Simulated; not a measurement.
# SiC3PH9, r2SCAN: a self-consistent calculation at fixed positions

Program: an electronic-structure code (development build), plane waves with its own PAW datasets. The system is an isolated atom, molecule or cluster in a periodic box.

## Input

Lengths are in Å, energies in eV and positions fractional. Keys for the starting density, mixing and convergence are left out.

```yaml
crystal:
  lattice:
    - [17.556328, 0.0, 0.0]
    - [0.0, 15.02959, 0.0]
    - [0.0, 0.0, 15.518487]
  atoms:
    - { symbol: Si, position: [0.389565735, 0.520943099, 0.423044621] }
    - { symbol: C, position: [0.441602515, 0.450963846, 0.492989344] }
    - { symbol: C, position: [0.511902554, 0.474168229, 0.519358423] }
    - { symbol: C, position: [0.556374442, 0.562666985, 0.488352155] }
    - { symbol: P, position: [0.640005594, 0.582784091, 0.545659699] }
    - { symbol: H, position: [0.348497132, 0.576824769, 0.478988052] }
    - { symbol: H, position: [0.328019408, 0.469549266, 0.385901805] }
    - { symbol: H, position: [0.431102959, 0.56654493, 0.371093947] }
    - { symbol: H, position: [0.432093448, 0.383165235, 0.517369999] }
    - { symbol: H, position: [0.547848959, 0.429513833, 0.566886192] }
    - { symbol: H, position: [0.560801312, 0.553724682, 0.427311169] }
    - { symbol: H, position: [0.511854771, 0.616834765, 0.506080437] }
    - { symbol: H, position: [0.618443044, 0.552030771, 0.628906053] }
    - { symbol: H, position: [0.671980592, 0.50728626, 0.52412244] }
kpoints:
  mp_grid: { grid: [1, 1, 1], shift: [0.0, 0.0, 0.0] }
magnetization:
  spin_polarized: false
scf:
  occupations: { method: fixed }
  lower_state_search: "off"
hamiltonian:
  pseudopotentials: { kind: paw }
  xc: r2scan
basis:
  ecutwfc: 500
```

## Result

- Free energy: -2294.3315 eV per cell, -163.8808 eV per atom (its zero depends on the PAW datasets)
- Valence electrons: 30
- k-points at the start of the run: 1
- Spin: not polarised

Electrons near each atom are the smooth valence density's integral over a sphere (radii in Å: Si 1.40, C 1.06, P 1.39, H 0.66). The spheres may overlap, only waves up to 11 Å⁻¹ are summed, and the values aren't ionic charges.

| Atom | Electrons |
|---|---|
| Si 1 | 4.67 |
| C 2 | 4.57 |
| C 3 | 4.37 |
| C 4 | 4.63 |
| P 5 | 5.43 |
| H 6 | 0.78 |
| H 7 | 0.76 |
| H 8 | 0.87 |
| H 9 | 0.85 |
| H 10 | 0.78 |
| H 11 | 1.06 |
| H 12 | 0.80 |
| H 13 | 0.75 |
| H 14 | 0.85 |

Long-wave Fourier components of the smooth valence density, as its integral over the cell times exp(-iG·r), in electrons:

| h k l | d, Å | Re | Im |
|---|---|---|---|
| 1 0 0 | 17.556 | -24.2 | 1.29 |
| 0 0 1 | 15.518 | -27.5 | -0.89 |
| 0 1 0 | 15.030 | -27.0 | 3.55 |
| 1 0 1 | 11.627 | 18.7 | -0.73 |
| 1 0 -1 | 11.627 | 25.9 | -2.19 |
| 1 1 0 | 11.417 | 19.2 | -3.10 |
| 1 -1 0 | 11.417 | 24.4 | 1.41 |
| 0 1 1 | 10.796 | 24.8 | -2.13 |
| 0 1 -1 | 10.796 | 24.8 | -4.11 |
| 1 1 1 | 9.197 | -14.6 | 1.50 |
| 1 1 -1 | 9.197 | -20.7 | 4.46 |
| 1 -1 1 | 9.197 | -19.0 | -0.94 |
| 1 -1 -1 | 9.197 | -26.1 | -0.83 |
| 2 0 0 | 8.778 | 11.3 | -1.34 |

This state isn't known to be the ground state.
